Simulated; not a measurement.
# PrMn2Si2Au6Zn2, r2SCAN: a self-consistent calculation at fixed positions

Program: an electronic-structure code (development build), plane waves with its own PAW datasets. The cell is a stack of two films. It was generated, and needn't be a real material.

## Input

Lengths are in Å, energies in eV and positions fractional. Keys for the starting density, mixing and convergence are left out.

```yaml
crystal:
  lattice:
    - [4.088557, 0.010856, -0.02377]
    - [-0.010856, -4.092696, 0.003444]
    - [-0.08133, -0.011783, 13.885485]
  atoms:
    - { symbol: Pr, position: [0.048086, 0.271405, 0.133361] }
    - { symbol: Mn, position: [0.550622, 0.223593, 0.329803] }
    - { symbol: Mn, position: [0.025574, 0.742262, 0.33748] }
    - { symbol: Si, position: [0.519035, 0.732712, 0.230001] }
    - { symbol: Si, position: [0.482716, 0.689374, 0.047062] }
    - { symbol: Au, position: [0.900321, 0.088423, 0.461633] }
    - { symbol: Au, position: [0.898867, 0.081783, 0.78875] }
    - { symbol: Au, position: [0.443181, 0.568728, 0.455812] }
    - { symbol: Au, position: [0.376274, 0.586542, 0.767864] }
    - { symbol: Au, position: [0.930099, 0.616061, 0.615885] }
    - { symbol: Au, position: [0.901577, 0.552546, 0.91577] }
    - { symbol: Zn, position: [0.460592, 0.08065, 0.620661] }
    - { symbol: Zn, position: [0.433588, 0.109198, 0.913925] }
kpoints:
  mp_grid: { grid: [5, 5, 2], shift: [0.0, 0.5, 0.5] }
magnetization:
  spin_polarized: false
scf:
  occupations: { method: gaussian, width: 0.2866 }
  lower_state_search: standard
hamiltonian:
  pseudopotentials: { kind: paw }
  xc: r2scan
basis:
  ecutwfc: 500
```

## Result

- Free energy: -101663.6011 eV per cell, -7820.2770 eV per atom (its zero depends on the PAW datasets)
- Energy extrapolated to zero smearing: -101663.2094 eV per cell
- Valence electrons: 189
- k-points at the start of the run: 25
- Spin: not polarised

Electrons near each atom are the smooth valence density's integral over a sphere (radii in Å: Pr 1.40, Mn 1.40, Si 1.40, Au 1.40, Zn 1.40). The spheres may overlap, only waves up to 11 Å⁻¹ are summed, and the values aren't ionic charges.

| Atom | Electrons |
|---|---|
| Pr 1 | 10.40 |
| Mn 2 | 14.79 |
| Mn 3 | 14.67 |
| Si 4 | 3.48 |
| Si 5 | 3.38 |
| Au 6 | 18.10 |
| Au 7 | 17.93 |
| Au 8 | 18.07 |
| Au 9 | 17.87 |
| Au 10 | 17.82 |
| Au 11 | 17.99 |
| Zn 12 | 11.04 |
| Zn 13 | 11.29 |

Long-wave Fourier components of the smooth valence density, as its integral over the cell times exp(-iG·r), in electrons:

| h k l | d, Å | Re | Im |
|---|---|---|---|
| 0 0 1 | 13.885 | -27.9 | 23.2 |
| 0 0 2 | 6.942 | -1.30 | 36.3 |
| 0 0 3 | 4.628 | -3.59 | -6.58 |
| 0 1 0 | 4.093 | -9.87 | -1.49 |
| 1 0 0 | 4.088 | 10.1 | 9.61 |
| 1 0 -1 | 3.934 | 7.08 | -6.34 |
| 0 1 1 | 3.927 | -9.57 | -11.7 |
| 0 1 -1 | 3.924 | 3.21 | -4.19 |
| 1 0 1 | 3.909 | 2.79 | -1.55 |
| 1 0 -2 | 3.541 | 7.65 | 10.4 |
| 0 1 2 | 3.528 | -2.48 | 0.45 |
| 0 1 -2 | 3.523 | -5.42 | -2.39 |
| 1 0 2 | 3.505 | -5.06 | 2.42 |
| 0 0 4 | 3.471 | -17.0 | 2.03 |

This state isn't known to be the ground state.
